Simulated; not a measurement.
# Sr2InNbO6, PBE: a self-consistent calculation at fixed positions

Program: an electronic-structure code (development build), plane waves with its own PAW datasets. The cell is a known structure type with other elements put in, at an estimated volume. It was generated, and needn't be a real material.

## Input

Lengths are in Å, energies in eV and positions fractional. Keys for the starting density, mixing and convergence are left out.

```yaml
crystal:
  lattice:
    - [0.0, 4.126272, 4.126272]
    - [4.126272, 0.0, 4.126272]
    - [4.126272, 4.126272, 0.0]
  atoms:
    - { symbol: Sr, position: [0.25, 0.25, 0.25] }
    - { symbol: Sr, position: [0.75, 0.75, 0.75] }
    - { symbol: In, position: [0.0, 0.0, 0.0] }
    - { symbol: Nb, position: [0.5, 0.5, 0.5] }
    - { symbol: O, position: [0.7451, 0.2549, 0.2549] }
    - { symbol: O, position: [0.2549, 0.7451, 0.2549] }
    - { symbol: O, position: [0.2549, 0.7451, 0.7451] }
    - { symbol: O, position: [0.7451, 0.2549, 0.7451] }
    - { symbol: O, position: [0.2549, 0.2549, 0.7451] }
    - { symbol: O, position: [0.7451, 0.7451, 0.2549] }
kpoints:
  mp_grid: { grid: [4, 4, 4], shift: [0.0, 0.0, 0.0] }
magnetization:
  spin_polarized: false
scf:
  occupations: { method: fermi_dirac }
  lower_state_search: "off"
hamiltonian:
  pseudopotentials: { kind: paw }
  xc: pbe
basis:
  ecutwfc: 420
```

## Result

- Free energy: -20653.7987 eV per cell, -2065.3799 eV per atom (its zero depends on the PAW datasets)
- Energy extrapolated to zero smearing: -20653.7987 eV per cell
- Valence electrons: 82
- k-points at the start of the run: 8
- Spin: not polarised

Electrons near each atom are the smooth valence density's integral over a sphere (radii in Å: Sr 1.40, In 1.40, Nb 1.40, O 0.95). The spheres may overlap, only waves up to 11 Å⁻¹ are summed, and the values aren't ionic charges.

| Atom | Electrons |
|---|---|
| Sr 1 | 7.95 |
| Sr 2 | 7.95 |
| In 3 | 11.92 |
| Nb 4 | 11.82 |
| O 5 | 5.71 |
| O 6 | 5.71 |
| O 7 | 5.71 |
| O 8 | 5.71 |
| O 9 | 5.71 |
| O 10 | 5.71 |

Long-wave Fourier components of the smooth valence density, as its integral over the cell times exp(-iG·r), in electrons:

| h k l | d, Å | Re | Im |
|---|---|---|---|
| 0 0 1 | 4.765 | -0.48 | 0.00 |
| 0 1 0 | 4.765 | -0.48 | 0.00 |
| 1 0 0 | 4.765 | -0.48 | 0.00 |
| 1 1 1 | 4.765 | -0.48 | 0.00 |
| 0 1 1 | 4.126 | 16.1 | 0.00 |
| 1 0 1 | 4.126 | 16.1 | 0.00 |
| 1 1 0 | 4.126 | 16.1 | 0.00 |
| 1 2 1 | 2.918 | 13.8 | 0.00 |
| 2 1 1 | 2.918 | 13.8 | 0.00 |
| 0 1 -1 | 2.918 | 13.8 | 0.00 |
| 1 0 -1 | 2.918 | 13.8 | 0.00 |
| 1 1 2 | 2.918 | 13.8 | 0.00 |
| 1 -1 0 | 2.918 | 13.8 | 0.00 |
| 0 1 2 | 2.488 | 1.33 | 0.00 |

This state isn't known to be the ground state.
